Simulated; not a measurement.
# Ce, a composed functional: a self-consistent calculation at fixed positions

Program: an electronic-structure code (development build), plane waves with its own PAW datasets. The cell is a known structure type with other elements put in, at an estimated volume. It was generated, and needn't be a real material.

## Input

Lengths are in Å, energies in eV and positions fractional. Keys for the starting density, mixing and convergence are left out.

```yaml
crystal:
  lattice:
    - [0.0, 2.511101, 2.511101]
    - [2.511101, 0.0, 2.511101]
    - [2.511101, 2.511101, 0.0]
  atoms:
    - { symbol: Ce, position: [0.0, 0.0, 0.0] }
kpoints:
  mp_grid: { grid: [6, 6, 6], shift: [0.0, 0.0, 0.0] }
magnetization:
  spin_polarized: false
scf:
  occupations: { method: fermi_dirac }
  lower_state_search: "off"
hamiltonian:
  pseudopotentials: { kind: paw }
  xc: { exchange: rpw86, correlation: lyp }
basis:
  ecutwfc: 420
```

## Result

- Free energy: -6627.3765 eV per cell, -6627.3765 eV per atom (its zero depends on the PAW datasets)
- Energy extrapolated to zero smearing: -6627.3161 eV per cell
- Valence electrons: 12
- k-points at the start of the run: 16
- Spin: not polarised

Electrons near each atom are the smooth valence density's integral over a sphere (radii in Å: Ce 1.40). The spheres may overlap, only waves up to 11 Å⁻¹ are summed, and the values aren't ionic charges.

| Atom | Electrons |
|---|---|
| Ce 1 | 9.46 |

Long-wave Fourier components of the smooth valence density, as its integral over the cell times exp(-iG·r), in electrons:

| h k l | d, Å | Re | Im |
|---|---|---|---|
| 0 1 0 | 2.900 | 4.27 | 0.00 |
| 1 0 0 | 2.900 | 4.27 | 0.00 |
| 0 0 1 | 2.900 | 4.27 | 0.00 |
| 1 1 1 | 2.900 | 4.27 | 0.00 |
| 0 1 1 | 2.511 | 3.17 | 0.00 |
| 1 0 1 | 2.511 | 3.17 | 0.00 |
| 1 1 0 | 2.511 | 3.17 | 0.00 |
| 1 -1 0 | 1.776 | 0.77 | 0.00 |
| 0 1 -1 | 1.776 | 0.77 | 0.00 |
| 1 0 -1 | 1.776 | 0.77 | 0.00 |
| 1 2 1 | 1.776 | 0.77 | 0.00 |
| 2 1 1 | 1.776 | 0.77 | 0.00 |
| 1 1 2 | 1.776 | 0.77 | 0.00 |
| 0 2 1 | 1.514 | -0.15 | 0.00 |

This state isn't known to be the ground state.
